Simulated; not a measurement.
# Na6Al2P4, PBE: a self-consistent calculation at fixed positions

Program: an electronic-structure code (development build), plane waves with its own PAW datasets. The cell is disordered. It was generated, and needn't be a real material.

## Input

Lengths are in Å, energies in eV and positions fractional. Keys for the starting density, mixing and convergence are left out.

```yaml
crystal:
  lattice:
    - [6.749379, -1.438968, -0.466659]
    - [-0.276019, 6.48095, -0.054023]
    - [0.387454, -0.363994, 6.849568]
  atoms:
    - { symbol: Na, position: [0.273725, 0.374888, 0.354001] }
    - { symbol: Na, position: [0.29113, 0.966426, 0.055412] }
    - { symbol: Al, position: [0.635421, 0.464421, 0.721183] }
    - { symbol: Al, position: [0.059872, 0.732381, 0.708679] }
    - { symbol: P, position: [0.837488, 0.184968, 0.620067] }
    - { symbol: P, position: [0.682783, 0.910933, 0.850237] }
    - { symbol: P, position: [0.811834, 0.292984, 0.970379] }
    - { symbol: P, position: [0.520793, 0.654669, 0.092795] }
    - { symbol: Na, position: [0.434306, 0.924857, 0.502598] }
    - { symbol: Na, position: [0.21056, 0.365261, 0.826092] }
    - { symbol: Na, position: [0.848305, 0.507496, 0.348868] }
    - { symbol: Na, position: [0.859352, 0.988506, 0.237683] }
kpoints:
  mp_grid: { grid: [3, 3, 3], shift: [0.0, 0.5, 0.5] }
magnetization:
  spin_polarized: false
scf:
  occupations: { method: fermi_dirac }
  lower_state_search: "off"
hamiltonian:
  pseudopotentials: { kind: paw }
  xc: pbe
basis:
  ecutwfc: 420
```

## Result

- Free energy: -13014.6623 eV per cell, -1084.5552 eV per atom (its zero depends on the PAW datasets)
- Energy extrapolated to zero smearing: -13014.5646 eV per cell
- Valence electrons: 80
- k-points at the start of the run: 14
- Spin: not polarised

Electrons near each atom are the smooth valence density's integral over a sphere (radii in Å: Na 1.40, Al 1.40, P 1.39). The spheres may overlap, only waves up to 11 Å⁻¹ are summed, and the values aren't ionic charges.

| Atom | Electrons |
|---|---|
| Na 1 | 8.25 |
| Na 2 | 8.28 |
| Al 3 | 1.88 |
| Al 4 | 1.70 |
| P 5 | 4.38 |
| P 6 | 4.30 |
| P 7 | 4.34 |
| P 8 | 4.25 |
| Na 9 | 8.27 |
| Na 10 | 8.34 |
| Na 11 | 8.32 |
| Na 12 | 8.33 |

Long-wave Fourier components of the smooth valence density, as the integral over the cell of the density times exp(-iG·r), in electrons:

| h k l | d, Å | Re | Im |
|---|---|---|---|
| 0 0 1 | 6.855 | 0.14 | -7.86 |
| 1 0 0 | 6.698 | -0.45 | -1.85 |
| 0 1 0 | 6.269 | 3.34 | -5.89 |
| 1 -1 0 | 5.281 | -2.22 | 10.5 |
| 1 0 -1 | 4.834 | -3.20 | -0.16 |
| 0 1 -1 | 4.786 | 0.79 | 2.28 |
| 1 0 1 | 4.749 | 4.56 | -5.60 |
| 0 1 1 | 4.481 | 8.54 | -0.89 |
| 1 -1 1 | 4.271 | 1.00 | -4.10 |
| 1 -1 -1 | 4.102 | 10.1 | 4.45 |
| 1 1 0 | 4.096 | -10.8 | -6.41 |
| 1 1 -1 | 3.603 | 7.98 | 0.36 |
| 1 1 1 | 3.436 | 4.93 | -3.76 |
| 0 0 2 | 3.428 | -1.31 | 10.9 |

This state isn't known to be the ground state.
